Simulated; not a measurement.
# I4Ti4S4, PBE: a self-consistent calculation at fixed positions

Program: an electronic-structure code (development build), plane waves with its own PAW datasets. The cell is a known structure type with other elements put in, then strained and with its atoms displaced. It was generated, and needn't be a real material.

## Input

Lengths are in Å, energies in eV and positions fractional. Keys for the starting density, mixing and convergence are left out.

```yaml
crystal:
  lattice:
    - [0.039422, 5.414668, 5.232623]
    - [5.317981, -0.0099, 5.281945]
    - [5.271775, 5.417785, 0.036305]
  atoms:
    - { symbol: I, position: [0.131711, 0.120352, 0.111443] }
    - { symbol: I, position: [0.638515, 0.108637, 0.121847] }
    - { symbol: I, position: [0.126304, 0.130534, 0.623204] }
    - { symbol: I, position: [0.133954, 0.614898, 0.11544] }
    - { symbol: Ti, position: [0.399213, 0.396303, 0.409722] }
    - { symbol: Ti, position: [0.783048, 0.408043, 0.400331] }
    - { symbol: Ti, position: [0.395365, 0.398453, 0.791338] }
    - { symbol: Ti, position: [0.395876, 0.804335, 0.403676] }
    - { symbol: S, position: [0.613631, 0.619117, 0.648511] }
    - { symbol: S, position: [0.117535, 0.624769, 0.646487] }
    - { symbol: S, position: [0.637918, 0.626344, 0.08174] }
    - { symbol: S, position: [0.621417, 0.091429, 0.644952] }
kpoints:
  mp_grid: { grid: [3, 3, 3], shift: [0.5, 0.0, 0.5] }
magnetization:
  spin_polarized: false
scf:
  occupations: { method: fermi_dirac }
  lower_state_search: "off"
hamiltonian:
  pseudopotentials: { kind: paw }
  xc: pbe
basis:
  ecutwfc: 420
```

## Result

- Free energy: -43670.4942 eV per cell, -3639.2079 eV per atom (its zero depends on the PAW datasets)
- Energy extrapolated to zero smearing: -43670.3578 eV per cell
- Valence electrons: 140
- k-points at the start of the run: 14
- Spin: not polarised

Electrons near each atom are the smooth valence density's integral over a sphere (radii in Å: I 1.40, Ti 1.40, S 1.32). The spheres may overlap, only waves up to 11 Å⁻¹ are summed, and the values aren't ionic charges.

| Atom | Electrons |
|---|---|
| I 1 | 15.11 |
| I 2 | 15.10 |
| I 3 | 15.12 |
| I 4 | 15.11 |
| Ti 5 | 10.79 |
| Ti 6 | 10.74 |
| Ti 7 | 11.02 |
| Ti 8 | 10.77 |
| S 9 | 5.33 |
| S 10 | 5.37 |
| S 11 | 5.19 |
| S 12 | 5.25 |

Long-wave Fourier components of the smooth valence density, as its integral over the cell times exp(-iG·r), in electrons:

| h k l | d, Å | Re | Im |
|---|---|---|---|
| 0 1 0 | 6.173 | -7.08 | -21.1 |
| 1 1 1 | 6.158 | -8.23 | 20.3 |
| 0 0 1 | 6.100 | -5.21 | -17.2 |
| 1 0 0 | 6.095 | -8.88 | -22.5 |
| 1 0 1 | 5.421 | 14.9 | 0.37 |
| 0 1 1 | 5.275 | 12.4 | -0.25 |
| 1 1 0 | 5.239 | 9.79 | 0.35 |
| 1 -1 0 | 3.783 | 4.34 | 2.13 |
| 1 1 2 | 3.778 | 4.99 | -1.50 |
| 0 1 -1 | 3.772 | 3.69 | 2.45 |
| 2 1 1 | 3.763 | 4.31 | 0.93 |
| 1 2 1 | 3.748 | 3.25 | -1.35 |
| 1 0 -1 | 3.687 | 3.99 | 0.88 |
| 1 -1 1 | 3.259 | -5.69 | 23.7 |

This state isn't known to be the ground state.
